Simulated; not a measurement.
# CuO6TeBa2, PBE: a self-consistent calculation at fixed positions

Program: an electronic-structure code (development build), plane waves with its own PAW datasets. The cell is strained, with displaced atoms. It was generated, and needn't be a real material.

## Input

Lengths are in Å, energies in eV and positions fractional. Keys for the starting density, mixing and convergence are left out.

```yaml
crystal:
  lattice:
    - [0.011014, 5.697198, 0.023126]
    - [5.710417, 0.011014, -0.017366]
    - [2.87414, 2.83623, -4.377972]
  atoms:
    - { symbol: Cu, position: [0.962748, 0.015223, 0.042384] }
    - { symbol: O, position: [0.250817, 0.2822, 0.994811] }
    - { symbol: O, position: [0.231988, 0.727645, 0.007681] }
    - { symbol: O, position: [0.684912, 0.734316, 0.007394] }
    - { symbol: O, position: [0.735665, 0.294151, 0.99477] }
    - { symbol: Te, position: [0.483179, 0.496201, 0.014615] }
    - { symbol: O, position: [0.287776, 0.262506, 0.437676] }
    - { symbol: O, position: [0.74081, 0.743846, 0.509423] }
    - { symbol: Ba, position: [0.723607, 0.172686, 0.558942] }
    - { symbol: Ba, position: [0.301434, 0.721159, 0.495623] }
kpoints:
  mp_grid: { grid: [4, 4, 4], shift: [0.0, 0.5, 0.5] }
magnetization:
  spin_polarized: false
scf:
  occupations: { method: fermi_dirac }
  lower_state_search: "off"
hamiltonian:
  pseudopotentials: { kind: paw }
  xc: pbe
basis:
  ecutwfc: 420
```

## Result

- Free energy: -28909.2159 eV per cell, -2890.9216 eV per atom (its zero depends on the PAW datasets)
- Energy extrapolated to zero smearing: -28909.1291 eV per cell
- Valence electrons: 91
- k-points at the start of the run: 32
- Spin: not polarised

Electrons near each atom are the smooth valence density's integral over a sphere (radii in Å: Cu 1.40, O 0.95, Te 1.40, Ba 1.40). The spheres may overlap, only waves up to 11 Å⁻¹ are summed, and the values aren't ionic charges.

| Atom | Electrons |
|---|---|
| Cu 1 | 18.35 |
| O 2 | 5.75 |
| O 3 | 5.67 |
| O 4 | 5.87 |
| O 5 | 5.78 |
| Te 6 | 15.86 |
| O 7 | 5.76 |
| O 8 | 5.64 |
| Ba 9 | 7.41 |
| Ba 10 | 7.43 |

Long-wave Fourier components of the smooth valence density, as its integral over the cell times exp(-iG·r), in electrons:

| h k l | d, Å | Re | Im |
|---|---|---|---|
| 0 1 1 | 4.797 | -0.84 | -5.01 |
| 1 0 0 | 4.794 | -2.59 | 2.51 |
| 0 1 0 | 4.771 | 1.66 | -0.97 |
| 1 0 1 | 4.758 | 2.11 | -1.30 |
| 0 0 1 | 4.381 | 27.3 | -5.36 |
| 1 1 1 | 4.041 | 27.6 | -3.06 |
| 1 -1 0 | 4.025 | 27.0 | 10.5 |
| 1 -1 -1 | 2.979 | 18.7 | 10.9 |
| 1 1 0 | 2.972 | 20.9 | 4.73 |
| 1 1 2 | 2.968 | 20.8 | -9.60 |
| 1 -1 1 | 2.949 | 20.1 | -2.93 |
| 0 2 1 | 2.855 | 19.1 | -0.49 |
| 2 0 1 | 2.849 | 20.8 | -3.02 |
| 1 0 -1 | 2.607 | 7.43 | 4.06 |

This state isn't known to be the ground state.
